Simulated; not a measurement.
# Ca2Te2, r2SCAN: a self-consistent calculation at fixed positions

Program: an electronic-structure code (development build), plane waves with its own PAW datasets. The cell is strained, with displaced atoms. It was generated, and needn't be a real material.

## Input

Lengths are in Å, energies in eV and positions fractional. Keys for the starting density, mixing and convergence are left out.

```yaml
crystal:
  lattice:
    - [-3.202698, 0.017626, 3.218425]
    - [3.201042, 0.01071, 3.216769]
    - [-0.006916, 6.540244, 0.028336]
  atoms:
    - { symbol: Ca, position: [0.97485, 0.01258, 0.008662] }
    - { symbol: Ca, position: [0.491928, 0.497886, 0.502184] }
    - { symbol: Te, position: [0.030793, 0.981548, 0.482051] }
    - { symbol: Te, position: [0.532321, 0.482132, 0.990251] }
kpoints:
  mp_grid: { grid: [4, 4, 3], shift: [0.5, 0.0, 0.5] }
magnetization:
  spin_polarized: false
scf:
  occupations: { method: cold, width: 0.0849 }
  lower_state_search: "off"
hamiltonian:
  pseudopotentials: { kind: paw }
  xc: r2scan
basis:
  ecutwfc: 500
```

## Result

- Free energy: -17640.4567 eV per cell, -4410.1142 eV per atom (its zero depends on the PAW datasets)
- Energy extrapolated to zero smearing: -17640.4567 eV per cell
- Valence electrons: 52
- k-points at the start of the run: 24
- Spin: not polarised

Electrons near each atom are the smooth valence density's integral over a sphere (radii in Å: Ca 1.40, Te 1.40). The spheres may overlap, only waves up to 11 Å⁻¹ are summed, and the values aren't ionic charges.

| Atom | Electrons |
|---|---|
| Ca 1 | 8.36 |
| Ca 2 | 8.34 |
| Te 3 | 14.26 |
| Te 4 | 14.27 |

Long-wave Fourier components of the smooth valence density, as the integral over the cell of the density times exp(-iG·r), in electrons:

| h k l | d, Å | Re | Im |
|---|---|---|---|
| 0 0 1 | 6.540 | 0.06 | -1.08 |
| 1 0 0 | 4.540 | -0.05 | 0.90 |
| 0 1 0 | 4.538 | -0.02 | -0.63 |
| 1 0 1 | 3.743 | -9.31 | 3.44 |
| 0 1 1 | 3.736 | -9.00 | -5.39 |
| 0 1 -1 | 3.720 | -9.36 | -0.59 |
| 1 0 -1 | 3.716 | -8.60 | 8.14 |
| 0 0 2 | 3.270 | 31.8 | 2.70 |
| 1 1 0 | 3.217 | 31.7 | -0.85 |
| 1 -1 0 | 3.202 | 30.5 | -4.54 |
| 1 1 1 | 2.897 | 0.02 | -0.74 |
| 1 -1 1 | 2.878 | -0.21 | 0.33 |
| 1 1 -1 | 2.877 | 0.04 | 0.65 |
| 1 -1 -1 | 2.873 | -0.06 | 1.66 |

This state isn't known to be the ground state.
